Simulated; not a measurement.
# As4Yb2Mn4, a composed functional: a self-consistent calculation at fixed positions

Program: an electronic-structure code (development build), plane waves with its own PAW datasets. The cell is a slab in vacuum. It was generated, and needn't be a real material.

## Input

Lengths are in Å, energies in eV and positions fractional. Keys for the starting density, mixing and convergence are left out.

```yaml
crystal:
  lattice:
    - [4.095159, 0.0, 0.0]
    - [1.993759, 3.552137, 0.0]
    - [0.0, 0.0, 22.23021]
  atoms:
    - { symbol: As, position: [0.380711, 0.360334, 0.111296] }
    - { symbol: As, position: [0.373802, 0.305505, 0.43463] }
    - { symbol: As, position: [0.759197, 0.659696, 0.278466] }
    - { symbol: As, position: [0.656665, 0.711231, 0.593825] }
    - { symbol: Yb, position: [0.09209, 0.974048, 0.048269] }
    - { symbol: Yb, position: [0.025593, 0.987787, 0.360549] }
    - { symbol: Mn, position: [0.323965, 0.365039, 0.229398] }
    - { symbol: Mn, position: [0.39329, 0.315483, 0.557353] }
    - { symbol: Mn, position: [0.648618, 0.709339, 0.163102] }
    - { symbol: Mn, position: [0.778643, 0.633041, 0.467481] }
kpoints:
  mp_grid: { grid: [5, 5, 1], shift: [0.5, 0.5, 0.0] }
magnetization:
  spin_polarized: false
scf:
  occupations: { method: fermi_dirac, width: 0.0529 }
  lower_state_search: "off"
hamiltonian:
  pseudopotentials: { kind: paw }
  xc: { exchange: { pbe: 0.71, rpw86: 0.29 }, correlation: lyp }
basis:
  ecutwfc: 420
```

## Result

- Free energy: -62695.0330 eV per cell, -6269.5033 eV per atom (its zero depends on the PAW datasets)
- Energy extrapolated to zero smearing: -62694.9149 eV per cell
- Valence electrons: 168
- k-points at the start of the run: 13
- Spin: not polarised

Electrons near each atom are the smooth valence density's integral over a sphere (radii in Å: As 1.40, Yb 1.40, Mn 1.40). The spheres may overlap, only waves up to 11 Å⁻¹ are summed, and the values aren't ionic charges.

| Atom | Electrons |
|---|---|
| As 1 | 14.35 |
| As 2 | 14.38 |
| As 3 | 14.25 |
| As 4 | 14.02 |
| Yb 5 | 22.12 |
| Yb 6 | 22.09 |
| Mn 7 | 14.35 |
| Mn 8 | 14.31 |
| Mn 9 | 14.33 |
| Mn 10 | 14.42 |

Long-wave Fourier components of the smooth valence density, as its integral over the cell times exp(-iG·r), in electrons:

| h k l | d, Å | Re | Im |
|---|---|---|---|
| 0 0 1 | 22.230 | -28.7 | -72.5 |
| 0 0 2 | 11.115 | 22.5 | -22.9 |
| 0 0 3 | 7.410 | -6.21 | -11.7 |
| 0 0 4 | 5.558 | -10.4 | -22.3 |
| 0 0 5 | 4.446 | 12.8 | -10.2 |
| 0 0 6 | 3.705 | -25.0 | -7.41 |
| 1 0 0 | 3.571 | -7.53 | -4.77 |
| 0 1 0 | 3.552 | -6.67 | 5.91 |
| 1 0 1 | 3.526 | 6.05 | -23.1 |
| 1 0 -1 | 3.526 | 15.8 | -10.2 |
| 1 1 0 | 3.525 | -12.4 | 5.54 |
| 0 1 1 | 3.508 | 17.8 | 1.78 |
| 0 1 -1 | 3.508 | 14.0 | -0.96 |
| 1 1 1 | 3.481 | 28.6 | -6.09 |

This state isn't known to be the ground state.
